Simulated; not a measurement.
# SmPd2Ga2, PBE: a self-consistent calculation at fixed positions

Program: an electronic-structure code (development build), plane waves with its own PAW datasets. The cell is strained, with displaced atoms. It was generated, and needn't be a real material.

## Input

Lengths are in Å, energies in eV and positions fractional. Keys for the starting density, mixing and convergence are left out.

```yaml
crystal:
  lattice:
    - [-0.000734, 4.21723, 0.088612]
    - [4.326294, -0.000734, 0.03853]
    - [2.115205, 1.998833, -5.169401]
  atoms:
    - { symbol: Sm, position: [0.997021, 0.004905, 0.979906] }
    - { symbol: Pd, position: [0.764457, 0.269675, 0.481771] }
    - { symbol: Pd, position: [0.277915, 0.758476, 0.518193] }
    - { symbol: Ga, position: [0.371319, 0.353742, 0.235954] }
    - { symbol: Ga, position: [0.606152, 0.569107, 0.762341] }
kpoints:
  mp_grid: { grid: [5, 5, 4], shift: [0.0, 0.0, 0.5] }
magnetization:
  spin_polarized: true
scf:
  occupations: { method: fermi_dirac }
hamiltonian:
  pseudopotentials: { kind: paw }
  xc: pbe
basis:
  ecutwfc: 420
```

## Result

- Free energy: -29759.4635 eV per cell, -5951.8927 eV per atom (its zero depends on the PAW datasets)
- Energy extrapolated to zero smearing: -29759.3101 eV per cell
- Valence electrons: 78
- k-points at the start of the run: 50
- Spin: collinear
- Total spin moment of the cell: about 6.0 μB

Electrons near each atom are the smooth valence density's integral over a sphere (radii in Å: Sm 1.40, Pd 1.40, Ga 1.40). The spheres may overlap, only waves up to 11 Å⁻¹ are summed, and the values aren't ionic charges. The spin moments are the program's own, from other spheres that don't overlap.

| Atom | Electrons | Spin moment, μB |
|---|---|---|
| Sm 1 | 13.70 | 5.60 |
| Pd 2 | 17.39 | 0.02 |
| Pd 3 | 17.42 | 0.02 |
| Ga 4 | 12.34 | 0.01 |
| Ga 5 | 12.49 | 0.01 |

Long-wave Fourier components of the smooth valence density, as its integral over the cell times exp(-iG·r), in electrons:

| h k l | d, Å | Re | Im |
|---|---|---|---|
| 0 0 1 | 5.229 | -16.3 | 1.60 |
| 0 1 0 | 4.023 | -5.79 | -4.16 |
| 0 1 1 | 3.972 | -5.21 | -2.29 |
| 1 0 0 | 3.967 | -5.56 | -0.72 |
| 1 0 1 | 3.853 | -0.09 | -0.17 |
| 1 -1 0 | 3.020 | 3.33 | -1.64 |
| 1 1 1 | 3.017 | 3.29 | 11.8 |
| 1 0 -1 | 2.743 | 16.8 | 0.05 |
| 0 1 -1 | 2.739 | 20.4 | 0.72 |
| 0 1 2 | 2.691 | 22.6 | 4.18 |
| 1 1 0 | 2.663 | 30.7 | -3.91 |
| 1 -1 -1 | 2.635 | 28.7 | -1.57 |
| 1 0 2 | 2.632 | 12.1 | 3.65 |
| 0 0 2 | 2.614 | 10.8 | 1.70 |

This state isn't known to be the ground state. An open f shell has many self-consistent states, and a run often ends in a higher one.
